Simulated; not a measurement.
# ReBr6Rb2, a composed functional: a self-consistent calculation at fixed positions

Program: an electronic-structure code (development build), plane waves with its own PAW datasets. The cell is a known structure type with other elements put in, at an estimated volume. It was generated, and needn't be a real material.

## Input

Lengths are in Å, energies in eV and positions fractional. Keys for the starting density, mixing and convergence are left out.

```yaml
crystal:
  lattice:
    - [0.0, 5.23619863, 5.23619863]
    - [5.23619863, 0.0, 5.23619863]
    - [5.23619863, 5.23619863, 0.0]
  atoms:
    - { symbol: Re, position: [0.0, 0.0, 0.0] }
    - { symbol: Br, position: [0.761, 0.239, 0.239] }
    - { symbol: Br, position: [0.239, 0.761, 0.239] }
    - { symbol: Br, position: [0.239, 0.761, 0.761] }
    - { symbol: Br, position: [0.761, 0.239, 0.761] }
    - { symbol: Br, position: [0.239, 0.239, 0.761] }
    - { symbol: Br, position: [0.761, 0.761, 0.239] }
    - { symbol: Rb, position: [0.25, 0.25, 0.25] }
    - { symbol: Rb, position: [0.75, 0.75, 0.75] }
kpoints:
  mp_grid: { grid: [3, 3, 3], shift: [0.0, 0.0, 0.0] }
magnetization:
  spin_polarized: false
scf:
  occupations: { method: gaussian, width: 0.1009 }
  lower_state_search: "off"
hamiltonian:
  pseudopotentials: { kind: paw }
  xc: { exchange: { rpbe: 0.89, pbe: 0.11 }, correlation: lyp }
basis:
  ecutwfc: 420
```

## Result

- Free energy: -34152.5242 eV per cell, -3794.7249 eV per atom (its zero depends on the PAW datasets)
- Energy extrapolated to zero smearing: -34152.4995 eV per cell
- Valence electrons: 75
- k-points at the start of the run: 4
- Spin: not polarised

Electrons near each atom are the smooth valence density's integral over a sphere (radii in Å: Re 1.40, Br 1.40, Rb 1.40). The spheres may overlap, only waves up to 11 Å⁻¹ are summed, and the values aren't ionic charges.

| Atom | Electrons |
|---|---|
| Re 1 | 13.54 |
| Br 2 | 6.14 |
| Br 3 | 6.14 |
| Br 4 | 6.14 |
| Br 5 | 6.14 |
| Br 6 | 6.14 |
| Br 7 | 6.14 |
| Rb 8 | 7.44 |
| Rb 9 | 7.44 |

Long-wave Fourier components of the smooth valence density, as its integral over the cell times exp(-iG·r), in electrons:

| h k l | d, Å | Re | Im |
|---|---|---|---|
| 0 0 1 | 6.046 | 14.9 | 0.00 |
| 0 1 0 | 6.046 | 14.9 | 0.00 |
| 1 0 0 | 6.046 | 14.9 | 0.00 |
| 1 1 1 | 6.046 | 14.9 | 0.00 |
| 0 1 1 | 5.236 | 9.32 | 0.00 |
| 1 0 1 | 5.236 | 9.32 | 0.00 |
| 1 1 0 | 5.236 | 9.32 | 0.00 |
| 0 1 -1 | 3.703 | 12.4 | 0.00 |
| 1 0 -1 | 3.703 | 12.4 | 0.00 |
| 1 1 2 | 3.703 | 12.4 | 0.00 |
| 1 2 1 | 3.703 | 12.4 | 0.00 |
| 1 -1 0 | 3.703 | 12.4 | 0.00 |
| 2 1 1 | 3.703 | 12.4 | 0.00 |
| 0 1 2 | 3.158 | 8.16 | 0.00 |

This state isn't known to be the ground state.
